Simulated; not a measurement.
# Li4Cl4, BLYP: a self-consistent calculation at fixed positions

Program: an electronic-structure code (development build), plane waves with its own PAW datasets. The cell is a known structure type with other elements put in, at an estimated volume, with no exact symmetry. It was generated, and needn't be a real material.

## Input

Lengths are in Å, energies in eV and positions fractional. Keys for the starting density, mixing and convergence are left out.

```yaml
crystal:
  lattice:
    - [-2.58210913, 5.12930435, 2.6231651]
    - [2.59301947, -2.54675013, 5.22143646]
    - [2.61600307, 2.57922566, 0.00474596]
  atoms:
    - { symbol: Li, position: [0.941876, 0.984593, 0.018833] }
    - { symbol: Li, position: [0.018733, 0.528556, 0.447499] }
    - { symbol: Li, position: [0.525901, 0.750573, 0.683177] }
    - { symbol: Li, position: [0.515242, 0.231853, 0.240534] }
    - { symbol: Cl, position: [0.177174, 0.369579, 0.910902] }
    - { symbol: Cl, position: [0.243038, 0.845053, 0.427133] }
    - { symbol: Cl, position: [0.770152, 0.138176, 0.611191] }
    - { symbol: Cl, position: [0.764051, 0.6233, 0.119195] }
kpoints:
  mp_grid: { grid: [3, 3, 5], shift: [0.0, 0.0, 0.0] }
magnetization:
  spin_polarized: false
scf:
  occupations: { method: tetrahedron }
  lower_state_search: "off"
hamiltonian:
  pseudopotentials: { kind: paw }
  xc: blyp
basis:
  ecutwfc: 420
```

## Result

- Free energy: -5172.7459 eV per cell, -646.5932 eV per atom (its zero depends on the PAW datasets)
- Valence electrons: 40
- k-points at the start of the run: 23
- Spin: not polarised

Electrons near each atom are the smooth valence density's integral over a sphere (radii in Å: Li 1.40, Cl 1.28). The spheres may overlap, only waves up to 11 Å⁻¹ are summed, and the values aren't ionic charges.

| Atom | Electrons |
|---|---|
| Li 1 | 2.78 |
| Li 2 | 3.03 |
| Li 3 | 2.62 |
| Li 4 | 2.45 |
| Cl 5 | 6.28 |
| Cl 6 | 6.27 |
| Cl 7 | 6.29 |
| Cl 8 | 6.29 |

Long-wave Fourier components of the smooth valence density, as its integral over the cell times exp(-iG·r), in electrons:

| h k l | d, Å | Re | Im |
|---|---|---|---|
| 0 1 0 | 6.279 | -0.85 | 0.92 |
| 1 0 0 | 5.983 | 4.12 | 1.65 |
| 1 -1 0 | 4.726 | -2.86 | 2.19 |
| 1 1 0 | 4.022 | -0.70 | -0.07 |
| 0 0 1 | 3.522 | -0.97 | -0.82 |
| 1 0 1 | 3.502 | 2.22 | 1.57 |
| 0 1 1 | 3.147 | -1.21 | -0.74 |
| 0 2 0 | 3.140 | -2.25 | -0.94 |
| 1 -1 1 | 3.110 | 0.90 | 0.33 |
| 1 1 1 | 3.009 | -7.06 | 1.30 |
| 0 1 -1 | 3.002 | -6.81 | -3.23 |
| 2 0 0 | 2.991 | -6.06 | -1.81 |
| 1 -2 0 | 2.984 | -6.61 | -0.06 |
| 2 -1 0 | 2.886 | 0.90 | 4.10 |

This state isn't known to be the ground state.
